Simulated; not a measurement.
# CuKNa2F5RbV, a composed functional: a self-consistent calculation at fixed positions

Program: an electronic-structure code (development build), plane waves with its own PAW datasets. The cell is a stack of two films. It was generated, and needn't be a real material.

## Input

Lengths are in Å, energies in eV and positions fractional. Keys for the starting density, mixing and convergence are left out.

```yaml
crystal:
  lattice:
    - [4.269049, 0.051611, 0.032625]
    - [0.051611, 4.261884, -0.075441]
    - [0.079031, -0.18275, 10.980307]
  atoms:
    - { symbol: Cu, position: [0.586145, 0.113966, 0.467357], spin: 1.0 }
    - { symbol: K, position: [0.096687, 0.632793, 0.373803], spin: 0.0 }
    - { symbol: Na, position: [0.578648, 0.608625, 0.168635], spin: 0.0 }
    - { symbol: Na, position: [0.101753, 0.128546, 0.182975], spin: 0.0 }
    - { symbol: F, position: [0.056114, 0.634048, 0.070913], spin: 0.0 }
    - { symbol: F, position: [0.594553, 0.171575, 0.300781], spin: 0.0 }
    - { symbol: Rb, position: [0.966659, 0.690173, 0.712669], spin: 0.0 }
    - { symbol: F, position: [0.443722, 0.698619, 0.905261], spin: 0.0 }
    - { symbol: F, position: [0.444415, 0.175201, 0.713098], spin: 0.0 }
    - { symbol: F, position: [0.985007, 0.184909, 0.896222], spin: 0.0 }
    - { symbol: V, position: [0.445914, 0.20725, 0.891447], spin: 2.0 }
kpoints:
  mp_grid: { grid: [4, 4, 2], shift: [0.0, 0.5, 0.0] }
magnetization:
  spin_polarized: true
scf:
  occupations: { method: fermi_dirac }
hamiltonian:
  pseudopotentials: { kind: paw }
  xc: { exchange: r2scan, correlation: pbe }
total_charge: 1
basis:
  ecutwfc: 500
```

## Result

- Free energy: -21404.9917 eV per cell, -1945.9083 eV per atom (its zero depends on the PAW datasets)
- Energy extrapolated to zero smearing: -21404.9450 eV per cell
- Valence electrons: 102
- k-points at the start of the run: 16
- Spin: collinear
- Total spin moment of the cell: about 3.0 μB

Electrons near each atom are the smooth valence density's integral over a sphere (radii in Å: Cu 1.40, K 1.40, Na 1.40, F 0.96, Rb 1.40, V 1.40). The spheres may overlap, only waves up to 11 Å⁻¹ are summed, and the values aren't ionic charges. The spin moments are the program's own, from other spheres that don't overlap.

| Atom | Electrons | Spin moment, μB |
|---|---|---|
| Cu 1 | 18.43 | 0.08 |
| K 2 | 7.86 | 0.01 |
| Na 3 | 8.25 | 0.00 |
| Na 4 | 8.23 | 0.00 |
| F 5 | 6.68 | 0.00 |
| F 6 | 6.75 | 0.02 |
| Rb 7 | 7.45 | 0.00 |
| F 8 | 6.73 | 0.00 |
| F 9 | 6.73 | 0.03 |
| F 10 | 6.74 | 0.01 |
| V 11 | 11.97 | 1.97 |

Long-wave Fourier components of the smooth valence density, as its integral over the cell times exp(-iG·r), in electrons:

| h k l | d, Å | Re | Im |
|---|---|---|---|
| 0 0 1 | 10.974 | 5.10 | -3.85 |
| 0 0 2 | 5.487 | -0.17 | 17.4 |
| 1 0 0 | 4.268 | -17.8 | -0.57 |
| 0 1 0 | 4.259 | 10.1 | -16.9 |
| 0 1 -1 | 4.018 | -15.9 | 3.86 |
| 1 0 1 | 3.998 | 13.9 | -16.3 |
| 1 0 -1 | 3.957 | 4.98 | -8.53 |
| 0 1 1 | 3.925 | -8.80 | 9.11 |
| 0 0 3 | 3.658 | -16.8 | -2.11 |
| 0 1 -2 | 3.422 | -9.35 | -10.8 |
| 1 0 2 | 3.394 | -6.68 | -10.1 |
| 1 0 -2 | 3.344 | -6.58 | 18.3 |
| 0 1 2 | 3.309 | 19.5 | 7.52 |
| 1 1 0 | 3.052 | -8.34 | 21.9 |

This state isn't known to be the ground state.
